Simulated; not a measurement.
# CoSiCu2Se4, PBE: a self-consistent calculation at fixed positions

Program: an electronic-structure code (development build), plane waves with its own PAW datasets. The cell is disordered. It was generated, and needn't be a real material.

## Input

Lengths are in Å, energies in eV and positions fractional. Keys for the starting density, mixing and convergence are left out.

```yaml
crystal:
  lattice:
    - [5.549316, -0.269339, 1.324951]
    - [-1.244332, 5.862551, -0.749895]
    - [-0.47718, 0.580618, 5.457082]
  atoms:
    - { symbol: Co, position: [0.961756, 0.794096, 0.126013] }
    - { symbol: Si, position: [0.469564, 0.741255, 0.330482] }
    - { symbol: Cu, position: [0.561601, 0.495917, 0.732493] }
    - { symbol: Cu, position: [0.120702, 0.939999, 0.603496] }
    - { symbol: Se, position: [0.529331, 0.954257, 0.872357] }
    - { symbol: Se, position: [0.110937, 0.331193, 0.300493] }
    - { symbol: Se, position: [0.609029, 0.314517, 0.208057] }
    - { symbol: Se, position: [0.003323, 0.346368, 0.816377] }
kpoints:
  mp_grid: { grid: [4, 3, 4], shift: [0.5, 0.5, 0.5] }
magnetization:
  spin_polarized: false
scf:
  occupations: { method: fermi_dirac }
  lower_state_search: "off"
hamiltonian:
  pseudopotentials: { kind: paw }
  xc: pbe
basis:
  ecutwfc: 420
```

## Result

- Free energy: -40882.3629 eV per cell, -5110.2954 eV per atom (its zero depends on the PAW datasets)
- Energy extrapolated to zero smearing: -40882.1870 eV per cell
- Valence electrons: 123
- k-points at the start of the run: 24
- Spin: not polarised

Electrons near each atom are the smooth valence density's integral over a sphere (radii in Å: Co 1.39, Si 1.40, Cu 1.40, Se 1.40). The spheres may overlap, only waves up to 11 Å⁻¹ are summed, and the values aren't ionic charges.

| Atom | Electrons |
|---|---|
| Co 1 | 15.87 |
| Si 2 | 2.74 |
| Cu 3 | 17.98 |
| Cu 4 | 18.01 |
| Se 5 | 14.71 |
| Se 6 | 14.72 |
| Se 7 | 14.75 |
| Se 8 | 14.72 |

Long-wave Fourier components of the smooth valence density, as its integral over the cell times exp(-iG·r), in electrons:

| h k l | d, Å | Re | Im |
|---|---|---|---|
| 0 1 0 | 5.803 | -4.10 | -9.35 |
| 0 0 1 | 5.450 | 8.42 | 10.6 |
| 1 0 0 | 5.433 | 8.92 | -0.10 |
| 1 -1 0 | 4.663 | 8.98 | -15.1 |
| 1 0 1 | 4.162 | -4.94 | 3.83 |
| 0 1 1 | 4.050 | -7.93 | 5.82 |
| 0 1 -1 | 3.900 | 5.28 | -0.41 |
| 1 -1 1 | 3.721 | -19.3 | 4.96 |
| 1 0 -1 | 3.595 | -7.49 | 28.9 |
| 1 1 0 | 3.511 | 10.4 | -8.73 |
| 1 -1 -1 | 3.388 | -7.97 | 3.15 |
| 1 1 1 | 3.122 | 10.2 | 20.5 |
| 1 -2 0 | 2.917 | -31.1 | -21.6 |
| 0 2 0 | 2.902 | 5.72 | 49.2 |

This state isn't known to be the ground state.
